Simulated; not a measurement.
# CsF6Nd, a composed functional: a self-consistent calculation at fixed positions

Program: an electronic-structure code (development build), plane waves with its own PAW datasets. The cell is a known structure type with other elements put in, at an estimated volume. It was generated, and needn't be a real material.

## Input

Lengths are in Å, energies in eV and positions fractional. Keys for the starting density, mixing and convergence are left out.

```yaml
crystal:
  lattice:
    - [5.485987, 0.0, 0.0]
    - [-0.525812, 5.46073, 0.0]
    - [-0.525812, -0.578869, 5.429963]
  atoms:
    - { symbol: Cs, position: [0.5, 0.5, 0.5] }
    - { symbol: F, position: [0.6789, 0.8036, 0.0813] }
    - { symbol: F, position: [0.0813, 0.6789, 0.8036] }
    - { symbol: F, position: [0.8036, 0.0813, 0.6789] }
    - { symbol: F, position: [0.3211, 0.1964, 0.9187] }
    - { symbol: F, position: [0.9187, 0.3211, 0.1964] }
    - { symbol: F, position: [0.1964, 0.9187, 0.3211] }
    - { symbol: Nd, position: [0.0, 0.0, 0.0] }
kpoints:
  mp_grid: { grid: [4, 4, 4], shift: [0.5, 0.5, 0.5] }
magnetization:
  spin_polarized: false
scf:
  occupations: { method: gaussian, width: 0.201 }
  lower_state_search: "off"
hamiltonian:
  pseudopotentials: { kind: paw }
  xc: { exchange: { pbe: 0.19, slater: 0.81 }, correlation: pbe }
basis:
  ecutwfc: 420
```

## Result

- Free energy: -17348.6538 eV per cell, -2168.5817 eV per atom (its zero depends on the PAW datasets)
- Energy extrapolated to zero smearing: -17348.5500 eV per cell
- Valence electrons: 65
- k-points at the start of the run: 12
- Spin: not polarised

Electrons near each atom are the smooth valence density's integral over a sphere (radii in Å: Cs 1.40, F 0.96, Nd 1.40). The spheres may overlap, only waves up to 11 Å⁻¹ are summed, and the values aren't ionic charges.

| Atom | Electrons |
|---|---|
| Cs 1 | 6.66 |
| F 2 | 6.60 |
| F 3 | 6.60 |
| F 4 | 6.60 |
| F 5 | 6.60 |
| F 6 | 6.60 |
| F 7 | 6.60 |
| Nd 8 | 12.03 |

Long-wave Fourier components of the smooth valence density, as its integral over the cell times exp(-iG·r), in electrons:

| h k l | d, Å | Re | Im |
|---|---|---|---|
| 0 0 1 | 5.430 | 14.4 | 0.00 |
| 1 0 0 | 5.430 | 14.4 | 0.00 |
| 0 1 0 | 5.430 | 14.4 | 0.00 |
| 1 0 -1 | 4.061 | 9.96 | 0.00 |
| 1 -1 0 | 4.061 | 9.96 | 0.00 |
| 0 1 -1 | 4.061 | 9.96 | 0.00 |
| 1 0 1 | 3.651 | 9.95 | 0.00 |
| 0 1 1 | 3.651 | 9.95 | 0.00 |
| 1 1 0 | 3.651 | 9.95 | 0.00 |
| 1 -1 1 | 3.252 | 8.34 | 0.00 |
| 1 -1 -1 | 3.252 | 8.34 | 0.00 |
| 1 1 -1 | 3.252 | 8.34 | 0.00 |
| 1 1 1 | 2.848 | -25.8 | 0.00 |
| 0 0 2 | 2.715 | -1.11 | 0.00 |

This state isn't known to be the ground state.
